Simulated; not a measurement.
# Pd4Sn3, a composed functional +U: a self-consistent calculation at fixed positions

Program: an electronic-structure code (development build), plane waves with its own PAW datasets. The cell is a crystal's, with a point defect. It was generated, and needn't be a real material.

## Input

Lengths are in Å, energies in eV and positions fractional. Keys for the starting density, mixing and convergence are left out.

```yaml
crystal:
  lattice:
    - [6.562056, -0.038147, 0.031702]
    - [-0.037, 6.374936, -0.076782]
    - [0.019413, -0.048474, 3.879796]
  atoms:
    - { symbol: Pd, position: [0.179274, 0.050065, 0.235893] }
    - { symbol: Pd, position: [0.817195, 0.009119, 0.749052] }
    - { symbol: Pd, position: [0.67062, 0.491775, 0.734278] }
    - { symbol: Pd, position: [0.284129, 0.490997, 0.220194] }
    - { symbol: Sn, position: [0.560295, 0.20875, 0.267082] }
    - { symbol: Sn, position: [0.435203, 0.800797, 0.775451] }
    - { symbol: Sn, position: [0.109079, 0.307723, 0.699749] }
kpoints:
  mp_grid: { grid: [3, 3, 5], shift: [0.0, 0.0, 0.5] }
magnetization:
  spin_polarized: false
scf:
  occupations: { method: gaussian, width: 0.0778 }
  lower_state_search: "off"
hamiltonian:
  pseudopotentials: { kind: paw }
  xc: { exchange: { slater: 0.4, rpbe: 0.6 }, correlation: pbe }
  hubbard:
    projectors: all-electron-ortho-atomic
    sites: [{ species: Pd, l: d, u_eff: 2.26 }]
basis:
  ecutwfc: 420
```

## Result

- Free energy: -45466.0291 eV per cell, -6495.1470 eV per atom (its zero depends on the PAW datasets)
- Energy extrapolated to zero smearing: -45466.0245 eV per cell
- Valence electrons: 114
- k-points at the start of the run: 23
- Spin: not polarised

Electrons near each atom are the smooth valence density's integral over a sphere (radii in Å: Pd 1.40, Sn 1.40). The spheres may overlap, only waves up to 11 Å⁻¹ are summed, and the values aren't ionic charges.

| Atom | Electrons |
|---|---|
| Pd 1 | 17.37 |
| Pd 2 | 17.16 |
| Pd 3 | 17.25 |
| Pd 4 | 17.45 |
| Sn 5 | 12.24 |
| Sn 6 | 12.20 |
| Sn 7 | 12.43 |

Eigenvalues of the Hubbard occupation matrices (for one spin):

- Pd 1 4d: 0.90 0.93 0.96 0.96 0.98
- Pd 2 4d: 0.91 0.93 0.95 0.98 0.98
- Pd 3 4d: 0.92 0.94 0.95 0.97 0.98
- Pd 4 4d: 0.90 0.93 0.96 0.97 0.98

Long-wave Fourier components of the smooth valence density, as its integral over the cell times exp(-iG·r), in electrons:

| h k l | d, Å | Re | Im |
|---|---|---|---|
| 1 0 0 | 6.561 | -10.6 | -9.45 |
| 0 1 0 | 6.373 | 1.81 | -19.2 |
| 1 -1 0 | 4.598 | 15.8 | 13.6 |
| 1 1 0 | 4.546 | 11.7 | -4.88 |
| 0 0 1 | 3.879 | -0.20 | 9.43 |
| 1 0 1 | 3.353 | -36.0 | -0.65 |
| 0 1 -1 | 3.350 | 13.2 | 6.39 |
| 1 0 -1 | 3.325 | 31.8 | -6.61 |
| 2 0 0 | 3.281 | -20.2 | -13.9 |
| 0 1 1 | 3.278 | -10.9 | 2.39 |
| 0 2 0 | 3.187 | 25.6 | 0.50 |
| 1 -1 1 | 3.001 | -18.0 | 1.58 |
| 1 1 -1 | 2.966 | -16.9 | -0.26 |
| 1 1 1 | 2.935 | 20.7 | 2.56 |

This state isn't known to be the ground state.
